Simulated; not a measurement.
# Nd2Ga4, r2SCAN: a self-consistent calculation at fixed positions

Program: an electronic-structure code (development build), plane waves with its own PAW datasets. The cell is a known structure type with other elements put in, at an estimated volume. It was generated, and needn't be a real material.

## Input

Lengths are in Å, energies in eV and positions fractional. Keys for the starting density, mixing and convergence are left out.

```yaml
crystal:
  lattice:
    - [2.31696164, 4.0130929, 0.0]
    - [-2.31696164, 4.0130929, 0.0]
    - [0.0, 0.0, 7.48981053]
  atoms:
    - { symbol: Nd, position: [0.0, 0.0, 0.25], spin: 3.0 }
    - { symbol: Nd, position: [0.0, 0.0, 0.75], spin: 3.0 }
    - { symbol: Ga, position: [0.3333, 0.3334, 0.04106] }
    - { symbol: Ga, position: [0.6666, 0.6667, 0.54106] }
    - { symbol: Ga, position: [0.3333, 0.3334, 0.45894] }
    - { symbol: Ga, position: [0.6667, 0.6667, 0.95894] }
kpoints:
  mp_grid: { grid: [5, 5, 3], shift: [0.0, 0.0, 0.5] }
magnetization:
  spin_polarized: true
scf:
  occupations: { method: fermi_dirac }
hamiltonian:
  pseudopotentials: { kind: paw }
  xc: r2scan
basis:
  ecutwfc: 500
```

## Result

- Free energy: -29855.7817 eV per cell, -4975.9636 eV per atom (its zero depends on the PAW datasets)
- Energy extrapolated to zero smearing: -29855.6883 eV per cell
- Valence electrons: 80
- k-points at the start of the run: 38 (the crystal's symmetry wasn't imposed)
- Spin: collinear
- Total spin moment of the cell: about 7.8 μB

Electrons near each atom are the smooth valence density's integral over a sphere (radii in Å: Nd 1.40, Ga 1.40). The spheres may overlap, only waves up to 11 Å⁻¹ are summed, and the values aren't ionic charges. The spin moments are the program's own, from other spheres that don't overlap.

| Atom | Electrons | Spin moment, μB |
|---|---|---|
| Nd 1 | 11.54 | 3.52 |
| Nd 2 | 11.54 | 3.52 |
| Ga 3 | 11.97 | 0.00 |
| Ga 4 | 11.97 | 0.00 |
| Ga 5 | 11.97 | 0.00 |
| Ga 6 | 11.97 | 0.00 |

Long-wave Fourier components of the smooth valence density, as the integral over the cell of the density times exp(-iG·r), in electrons:

| h k l | d, Å | Re | Im |
|---|---|---|---|
| 0 1 0 | 4.013 | -3.22 | 0.01 |
| 1 0 0 | 4.013 | -3.22 | 0.00 |
| 1 1 0 | 4.013 | -3.21 | 0.00 |
| 0 0 2 | 3.745 | 18.6 | 0.00 |
| 0 1 1 | 3.537 | -8.79 | 0.00 |
| 0 1 -1 | 3.537 | 8.80 | 0.00 |
| 1 0 1 | 3.537 | -8.79 | 0.00 |
| 1 0 -1 | 3.537 | 8.80 | 0.00 |
| 1 1 1 | 3.537 | 8.79 | 0.00 |
| 1 1 -1 | 3.537 | -8.80 | 0.00 |
| 0 1 2 | 2.738 | -26.6 | 0.00 |
| 0 1 -2 | 2.738 | -26.6 | 0.00 |
| 1 0 2 | 2.738 | -26.6 | 0.00 |
| 1 0 -2 | 2.738 | -26.6 | 0.00 |

This state isn't known to be the ground state. An open f shell has many self-consistent states, and a run often ends in a higher one.
